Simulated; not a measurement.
# Ag6O4Ta2, a composed functional: a self-consistent calculation at fixed positions

Program: an electronic-structure code (development build), plane waves with its own PAW datasets. The cell is a known structure type with other elements put in, at an estimated volume. It was generated, and needn't be a real material.

## Input

Lengths are in Å, energies in eV and positions fractional. Keys for the starting density, mixing and convergence are left out.

```yaml
crystal:
  lattice:
    - [0.0, 0.0, 5.834614]
    - [6.121529, 0.0, 0.0]
    - [3.060764, 5.095296, -2.917307]
  atoms:
    - { symbol: Ag, position: [0.5, 0.0, 0.5] }
    - { symbol: Ag, position: [0.0, 0.0, 0.5] }
    - { symbol: Ag, position: [0.0, 0.5, 0.5] }
    - { symbol: Ag, position: [0.5, 0.5, 0.5] }
    - { symbol: O, position: [0.0945, 0.2323, 0.189] }
    - { symbol: O, position: [0.9055, 0.7677, 0.811] }
    - { symbol: O, position: [0.4055, 0.4213, 0.811] }
    - { symbol: O, position: [0.5945, 0.5787, 0.189] }
    - { symbol: Ag, position: [0.0, 0.0, 0.0] }
    - { symbol: Ag, position: [0.5, 0.0, 0.0] }
    - { symbol: Ta, position: [0.25, 0.5, 0.0] }
    - { symbol: Ta, position: [0.75, 0.5, 0.0] }
kpoints:
  mp_grid: { grid: [4, 4, 4], shift: [0.0, 0.0, 0.0] }
magnetization:
  spin_polarized: false
scf:
  occupations: { method: methfessel_paxton, width: 0.0504 }
  lower_state_search: "off"
hamiltonian:
  pseudopotentials: { kind: paw }
  xc: { exchange: r2scan, correlation: pbesol }
basis:
  ecutwfc: 500
```

## Result

- Free energy: -67861.4310 eV per cell, -5655.1193 eV per atom (its zero depends on the PAW datasets)
- Energy extrapolated to zero smearing: -67861.4311 eV per cell
- Valence electrons: 164
- k-points at the start of the run: 18
- Spin: not polarised

Electrons near each atom are the smooth valence density's integral over a sphere (radii in Å: Ag 1.40, O 0.95, Ta 1.40). The spheres may overlap, only waves up to 11 Å⁻¹ are summed, and the values aren't ionic charges.

| Atom | Electrons |
|---|---|
| Ag 1 | 18.13 |
| Ag 2 | 18.13 |
| Ag 3 | 18.13 |
| Ag 4 | 18.13 |
| O 5 | 5.81 |
| O 6 | 5.81 |
| O 7 | 5.81 |
| O 8 | 5.81 |
| Ag 9 | 18.05 |
| Ag 10 | 18.05 |
| Ta 11 | 11.52 |
| Ta 12 | 11.52 |

Long-wave Fourier components of the smooth valence density, as its integral over the cell times exp(-iG·r), in electrons:

| h k l | d, Å | Re | Im |
|---|---|---|---|
| 0 1 1 | 5.247 | 4.53 | 0.00 |
| 0 1 0 | 5.247 | 4.53 | 0.00 |
| 0 0 1 | 5.095 | -4.91 | 0.00 |
| 1 1 1 | 3.252 | -15.1 | 0.00 |
| 1 1 -1 | 3.252 | 15.1 | 0.00 |
| 1 -1 0 | 3.252 | 15.1 | 0.00 |
| 1 -1 -2 | 3.252 | -15.1 | 0.00 |
| 0 2 1 | 3.061 | -22.4 | 0.00 |
| 0 1 2 | 2.970 | 14.1 | 0.00 |
| 0 1 -1 | 2.970 | 14.1 | 0.00 |
| 2 0 -1 | 2.917 | -19.9 | 0.00 |
| 0 2 2 | 2.624 | 75.9 | 0.00 |
| 0 2 0 | 2.624 | 75.9 | 0.00 |
| 1 2 0 | 2.619 | -7.50 | 0.00 |

This state isn't known to be the ground state.
